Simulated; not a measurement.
# Nb2MnBa3O9, r2SCAN: a self-consistent calculation at fixed positions

Program: an electronic-structure code (development build), plane waves with its own PAW datasets. The cell is strained, with displaced atoms. It was generated, and needn't be a real material.

## Input

Lengths are in Å, energies in eV and positions fractional. Keys for the starting density, mixing and convergence are left out.

```yaml
crystal:
  lattice:
    - [2.891867, 4.991015, -0.007216]
    - [-2.894328, 4.992441, -0.001501]
    - [-0.007024, -0.006186, 7.064627]
  atoms:
    - { symbol: Nb, position: [0.302494, 0.313895, 0.163991] }
    - { symbol: Nb, position: [0.673032, 0.647117, 0.833716] }
    - { symbol: Mn, position: [0.975441, 0.045859, 0.494242] }
    - { symbol: Ba, position: [0.985348, 0.99132, 0.003598] }
    - { symbol: Ba, position: [0.335106, 0.326285, 0.636728] }
    - { symbol: Ba, position: [0.626731, 0.678879, 0.323336] }
    - { symbol: O, position: [0.498786, 0.471942, 0.007254] }
    - { symbol: O, position: [0.055211, 0.508918, 0.988129] }
    - { symbol: O, position: [0.48151, 0.057245, 0.989876] }
    - { symbol: O, position: [0.152256, 0.165356, 0.310329] }
    - { symbol: O, position: [0.660751, 0.18266, 0.334678] }
    - { symbol: O, position: [0.189989, 0.628801, 0.319426] }
    - { symbol: O, position: [0.379386, 0.825768, 0.661161] }
    - { symbol: O, position: [0.807594, 0.834881, 0.661161] }
    - { symbol: O, position: [0.855075, 0.301673, 0.68957] }
kpoints:
  mp_grid: { grid: [4, 4, 3], shift: [0.5, 0.5, 0.0] }
magnetization:
  spin_polarized: false
scf:
  occupations: { method: methfessel_paxton, width: 0.014 }
  lower_state_search: "off"
hamiltonian:
  pseudopotentials: { kind: paw }
  xc: r2scan
basis:
  ecutwfc: 500
```

## Result

- Free energy: -36058.1613 eV per cell, -2403.8774 eV per atom (its zero depends on the PAW datasets)
- Energy extrapolated to zero smearing: -36058.1613 eV per cell
- Valence electrons: 125
- k-points at the start of the run: 24
- Spin: not polarised

Electrons near each atom are the smooth valence density's integral over a sphere (radii in Å: Nb 1.40, Mn 1.40, Ba 1.40, O 0.95). The spheres may overlap, only waves up to 11 Å⁻¹ are summed, and the values aren't ionic charges.

| Atom | Electrons |
|---|---|
| Nb 1 | 12.95 |
| Nb 2 | 11.62 |
| Mn 3 | 14.82 |
| Ba 4 | 7.42 |
| Ba 5 | 7.41 |
| Ba 6 | 7.41 |
| O 7 | 5.74 |
| O 8 | 5.87 |
| O 9 | 5.85 |
| O 10 | 5.86 |
| O 11 | 5.72 |
| O 12 | 5.75 |
| O 13 | 5.72 |
| O 14 | 5.68 |
| O 15 | 5.75 |

Long-wave Fourier components of the smooth valence density, as its integral over the cell times exp(-iG·r), in electrons:

| h k l | d, Å | Re | Im |
|---|---|---|---|
| 0 0 1 | 7.065 | -1.77 | -1.57 |
| 0 1 0 | 5.007 | 2.30 | -8.35 |
| 1 0 0 | 5.005 | 1.32 | -0.79 |
| 1 1 0 | 4.992 | 1.36 | 0.07 |
| 1 0 -1 | 4.089 | 3.31 | -2.83 |
| 0 1 1 | 4.087 | -28.9 | 0.94 |
| 0 1 -1 | 4.084 | -2.91 | 1.01 |
| 1 1 -1 | 4.080 | -27.4 | 5.62 |
| 1 0 1 | 4.079 | -28.7 | -4.58 |
| 1 1 1 | 4.073 | -3.32 | 3.50 |
| 0 0 2 | 3.532 | 2.35 | -0.25 |
| 1 -1 0 | 2.893 | 19.3 | 8.37 |
| 1 0 -2 | 2.889 | 18.3 | -1.37 |
| 0 1 2 | 2.888 | 4.42 | -5.64 |

This state isn't known to be the ground state.
